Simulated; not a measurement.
# Ir2ZnS4Sn, PBE: a self-consistent calculation at fixed positions

Program: an electronic-structure code (development build), plane waves with its own PAW datasets. The cell is a crystal's, with a point defect. It was generated, and needn't be a real material.

## Input

Lengths are in Å, energies in eV and positions fractional. Keys for the starting density, mixing and convergence are left out.

```yaml
crystal:
  lattice:
    - [0.041252, 5.595909, -0.011296]
    - [5.527044, 0.041252, 0.013301]
    - [2.77087, 2.829858, -5.555257]
  atoms:
    - { symbol: Ir, position: [0.011492, 0.991767, 0.001955] }
    - { symbol: Ir, position: [0.739253, 0.236578, 0.502583] }
    - { symbol: Zn, position: [0.255914, 0.754594, 0.491286] }
    - { symbol: S, position: [0.48798, 0.476555, 0.014973] }
    - { symbol: S, position: [0.372111, 0.88549, 0.760947] }
    - { symbol: S, position: [0.108302, 0.108222, 0.257385] }
    - { symbol: S, position: [0.888113, 0.382289, 0.746038] }
    - { symbol: Sn, position: [0.620471, 0.638801, 0.258584] }
kpoints:
  mp_grid: { grid: [4, 4, 3], shift: [0.5, 0.0, 0.0] }
magnetization:
  spin_polarized: false
scf:
  occupations: { method: methfessel_paxton, width: 0.0201 }
  lower_state_search: "off"
hamiltonian:
  pseudopotentials: { kind: paw }
  xc: pbe
basis:
  ecutwfc: 420
```

## Result

- Free energy: -36819.3635 eV per cell, -4602.4204 eV per atom (its zero depends on the PAW datasets)
- Energy extrapolated to zero smearing: -36819.3634 eV per cell
- Valence electrons: 84
- k-points at the start of the run: 24
- Spin: not polarised

Electrons near each atom are the smooth valence density's integral over a sphere (radii in Å: Ir 1.40, Zn 1.40, S 1.32, Sn 1.40). The spheres may overlap, only waves up to 11 Å⁻¹ are summed, and the values aren't ionic charges.

| Atom | Electrons |
|---|---|
| Ir 1 | 16.09 |
| Ir 2 | 15.99 |
| Zn 3 | 11.50 |
| S 4 | 5.21 |
| S 5 | 5.48 |
| S 6 | 5.45 |
| S 7 | 5.26 |
| Sn 8 | 12.72 |

Long-wave Fourier components of the smooth valence density, as its integral over the cell times exp(-iG·r), in electrons:

| h k l | d, Å | Re | Im |
|---|---|---|---|
| 0 0 1 | 5.556 | -6.56 | -7.95 |
| 1 0 1 | 5.006 | 15.2 | -0.19 |
| 1 0 0 | 4.989 | 3.70 | 6.80 |
| 0 1 0 | 4.958 | 7.17 | 2.31 |
| 0 1 1 | 4.939 | 15.1 | 7.56 |
| 1 1 1 | 3.962 | -12.0 | -1.75 |
| 1 -1 0 | 3.903 | 0.17 | -0.57 |
| 1 1 0 | 3.226 | 32.2 | -15.6 |
| 1 1 2 | 3.225 | 34.6 | 18.4 |
| 1 -1 1 | 3.203 | 32.8 | -18.8 |
| 1 -1 -1 | 3.184 | 30.6 | 15.0 |
| 1 0 2 | 3.095 | 11.4 | -3.73 |
| 0 1 -1 | 3.084 | 1.50 | -1.70 |
| 1 0 -1 | 3.083 | 5.07 | -7.28 |

This state isn't known to be the ground state.
